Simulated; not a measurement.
# CuO2Ca2Br2, PBE with spin-orbit coupling: a self-consistent calculation at fixed positions

Program: an electronic-structure code (development build), plane waves with its own PAW datasets. The cell is strained, with displaced atoms. It was generated, and needn't be a real material.

## Input

Lengths are in Å, energies in eV and positions fractional. Keys for the starting density, mixing and convergence are left out.

```yaml
crystal:
  lattice:
    - [0.049208, 3.91984, 0.027845]
    - [3.922486, 0.049208, 0.008724]
    - [1.966414, 1.922497, -8.754825]
  atoms:
    - { symbol: Cu, position: [0.987221, 0.024115, 0.990496], spin: 1, spin_axis: [0.21429, 0.2095, -0.95404] }
    - { symbol: O, position: [0.462856, 0.999004, 0.996974] }
    - { symbol: O, position: [0.007574, 0.462594, 0.998582] }
    - { symbol: Ca, position: [0.416624, 0.427551, 0.179647] }
    - { symbol: Ca, position: [0.593938, 0.58883, 0.813671] }
    - { symbol: Br, position: [0.182892, 0.130601, 0.664192] }
    - { symbol: Br, position: [0.820139, 0.851791, 0.325852] }
kpoints:
  mp_grid: { grid: [5, 5, 2], shift: [0.0, 0.5, 0.0] }
magnetization:
  noncollinear: true
  spin_orbit: true
scf:
  occupations: { method: fermi_dirac }
hamiltonian:
  pseudopotentials: { kind: paw_fr }
  xc: pbe
basis:
  ecutwfc: 420
```

## Result

- Free energy: -16969.0502 eV per cell, -2424.1500 eV per atom (its zero depends on the PAW datasets)
- Energy extrapolated to zero smearing: -16969.0364 eV per cell
- Valence electrons: 65
- k-points at the start of the run: 50
- Spin: spinor wavefunctions, with every site's spin moment under 0.01 μB

Electrons near each atom are the smooth valence density's integral over a sphere (radii in Å: Cu 1.40, O 0.95, Ca 1.40, Br 1.40). The spheres may overlap, only waves up to 11 Å⁻¹ are summed, and the values aren't ionic charges.

| Atom | Electrons |
|---|---|
| Cu 1 | 19.40 |
| O 2 | 5.66 |
| O 3 | 5.70 |
| Ca 4 | 8.44 |
| Ca 5 | 8.44 |
| Br 6 | 6.13 |
| Br 7 | 6.13 |

Long-wave Fourier components of the smooth valence density, as its integral over the cell times exp(-iG·r), in electrons:

| h k l | d, Å | Re | Im |
|---|---|---|---|
| 0 0 1 | 8.772 | 31.2 | 1.21 |
| 0 0 2 | 4.386 | 12.6 | 1.56 |
| 1 0 0 | 3.836 | 8.05 | 0.20 |
| 0 1 0 | 3.830 | 9.46 | -2.63 |
| 0 1 1 | 3.824 | 8.21 | -1.96 |
| 1 0 1 | 3.813 | 9.67 | 0.98 |
| 1 0 -1 | 3.277 | 9.91 | -0.79 |
| 0 1 -1 | 3.263 | 9.13 | -4.51 |
| 0 1 2 | 3.251 | 11.1 | -2.26 |
| 1 0 2 | 3.234 | 10.2 | 1.23 |
| 0 0 3 | 2.924 | 17.7 | 2.76 |
| 1 1 1 | 2.807 | 21.1 | -2.39 |
| 1 -1 0 | 2.738 | 20.2 | 3.32 |
| 1 1 0 | 2.684 | 8.59 | -3.26 |

This state isn't known to be the ground state.
